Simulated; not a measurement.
# La2Fe2As2O2, a composed functional: a self-consistent calculation at fixed positions

Program: an electronic-structure code (development build), plane waves with its own PAW datasets. The cell is strained, with displaced atoms. It was generated, and needn't be a real material.

## Input

Lengths are in Å, energies in eV and positions fractional. Keys for the starting density, mixing and convergence are left out.

```yaml
crystal:
  lattice:
    - [4.113695, 0.025834, -0.067254]
    - [0.025834, 3.946323, 0.148649]
    - [-0.145678, 0.321988, 8.672209]
  atoms:
    - { symbol: La, position: [0.312595, 0.202984, 0.151713] }
    - { symbol: La, position: [0.786833, 0.762402, 0.845859] }
    - { symbol: Fe, position: [0.823611, 0.248496, 0.469341] }
    - { symbol: Fe, position: [0.29968, 0.777396, 0.515777] }
    - { symbol: As, position: [0.2632, 0.283638, 0.637713] }
    - { symbol: As, position: [0.806816, 0.811614, 0.360593] }
    - { symbol: O, position: [0.763887, 0.204712, 0.973906] }
    - { symbol: O, position: [0.197353, 0.736793, 0.013443] }
kpoints:
  mp_grid: { grid: [5, 5, 2], shift: [0.5, 0.5, 0.5] }
magnetization:
  spin_polarized: false
scf:
  occupations: { method: fermi_dirac }
  lower_state_search: "off"
hamiltonian:
  pseudopotentials: { kind: paw }
  xc: { exchange: { slater: 0.69, rpw86: 0.31 }, correlation: lyp }
basis:
  ecutwfc: 420
```

## Result

- Free energy: -31738.1175 eV per cell, -3967.2647 eV per atom (its zero depends on the PAW datasets)
- Energy extrapolated to zero smearing: -31738.0495 eV per cell
- Valence electrons: 96
- k-points at the start of the run: 25
- Spin: not polarised

Electrons near each atom are the smooth valence density's integral over a sphere (radii in Å: La 1.40, Fe 1.40, As 1.40, O 0.95). The spheres may overlap, only waves up to 11 Å⁻¹ are summed, and the values aren't ionic charges.

| Atom | Electrons |
|---|---|
| La 1 | 8.26 |
| La 2 | 8.42 |
| Fe 3 | 16.24 |
| Fe 4 | 16.06 |
| As 5 | 14.48 |
| As 6 | 14.72 |
| O 7 | 5.69 |
| O 8 | 5.69 |

Long-wave Fourier components of the smooth valence density, as its integral over the cell times exp(-iG·r), in electrons:

| h k l | d, Å | Re | Im |
|---|---|---|---|
| 0 0 1 | 8.650 | -26.0 | -0.95 |
| 0 0 2 | 4.325 | 27.5 | 3.17 |
| 1 0 0 | 4.112 | 6.26 | -0.85 |
| 0 1 0 | 3.938 | 7.57 | -0.36 |
| 1 0 -1 | 3.763 | -12.5 | 4.31 |
| 0 1 1 | 3.690 | 3.96 | -4.83 |
| 1 0 1 | 3.666 | 8.45 | -0.90 |
| 0 1 -1 | 3.487 | -6.90 | 6.18 |
| 1 0 -2 | 3.032 | 37.8 | -10.7 |
| 0 1 2 | 3.027 | -15.7 | 5.65 |
| 1 0 2 | 2.931 | -31.1 | 7.47 |
| 0 0 3 | 2.883 | -2.13 | -1.74 |
| 1 1 0 | 2.865 | 4.47 | 3.54 |
| 1 -1 0 | 2.823 | -3.42 | 5.82 |

This state isn't known to be the ground state.
